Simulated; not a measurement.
# Sr4Pd4Sb2, PBE: a self-consistent calculation at fixed positions

Program: an electronic-structure code (development build), plane waves with its own PAW datasets. The cell is a known structure type with other elements put in, then strained and with its atoms displaced. It was generated, and needn't be a real material.

## Input

Lengths are in Å, energies in eV and positions fractional. Keys for the starting density, mixing and convergence are left out.

```yaml
crystal:
  lattice:
    - [0.003933, 6.08698, -0.030521]
    - [5.30447, -3.040072, 0.00902]
    - [1.997542, 0.042095, -8.152422]
  atoms:
    - { symbol: Sr, position: [0.559934, 0.733156, 0.659208] }
    - { symbol: Sr, position: [0.749773, 0.206354, 0.873071] }
    - { symbol: Sr, position: [0.492315, 0.299077, 0.348599] }
    - { symbol: Sr, position: [0.187734, 0.689333, 0.140664] }
    - { symbol: Pd, position: [0.292436, 0.261928, 0.975229] }
    - { symbol: Pd, position: [0.054545, 0.779569, 0.474223] }
    - { symbol: Pd, position: [0.758711, 0.726868, 0.987977] }
    - { symbol: Pd, position: [0.988612, 0.287553, 0.498191] }
    - { symbol: Sb, position: [0.100214, 0.963667, 0.753868] }
    - { symbol: Sb, position: [0.834937, 0.977938, 0.263032] }
kpoints:
  mp_grid: { grid: [4, 4, 3], shift: [0.5, 0.5, 0.0] }
magnetization:
  spin_polarized: false
scf:
  occupations: { method: fermi_dirac }
  lower_state_search: "off"
hamiltonian:
  pseudopotentials: { kind: paw }
  xc: pbe
basis:
  ecutwfc: 420
```

## Result

- Free energy: -55043.8489 eV per cell, -5504.3849 eV per atom (its zero depends on the PAW datasets)
- Energy extrapolated to zero smearing: -55043.7578 eV per cell
- Valence electrons: 142
- k-points at the start of the run: 24
- Spin: not polarised

Electrons near each atom are the smooth valence density's integral over a sphere (radii in Å: Sr 1.40, Pd 1.40, Sb 1.40). The spheres may overlap, only waves up to 11 Å⁻¹ are summed, and the values aren't ionic charges.

| Atom | Electrons |
|---|---|
| Sr 1 | 8.10 |
| Sr 2 | 8.08 |
| Sr 3 | 8.05 |
| Sr 4 | 8.06 |
| Pd 5 | 17.23 |
| Pd 6 | 17.29 |
| Pd 7 | 17.41 |
| Pd 8 | 17.22 |
| Sb 9 | 13.28 |
| Sb 10 | 13.13 |

Long-wave Fourier components of the smooth valence density, as its integral over the cell times exp(-iG·r), in electrons:

| h k l | d, Å | Re | Im |
|---|---|---|---|
| 0 0 1 | 8.150 | 1.01 | 0.75 |
| 1 -1 0 | 5.243 | 30.7 | -4.72 |
| 1 0 0 | 5.238 | 31.8 | 2.68 |
| 0 1 0 | 5.152 | 16.2 | 4.57 |
| 0 1 1 | 4.919 | -1.00 | 3.05 |
| 1 0 1 | 4.693 | -18.1 | 1.86 |
| 1 -1 -1 | 4.656 | 18.8 | -10.3 |
| 1 -1 1 | 4.199 | 27.9 | 0.67 |
| 1 0 -1 | 4.167 | -27.6 | 4.20 |
| 0 0 2 | 4.075 | 27.1 | 14.0 |
| 0 1 -1 | 3.949 | -2.81 | -3.50 |
| 0 1 2 | 3.649 | -3.90 | -0.64 |
| 1 0 2 | 3.441 | 6.17 | -2.94 |
| 1 -1 -2 | 3.410 | -5.92 | -11.1 |

This state isn't known to be the ground state.
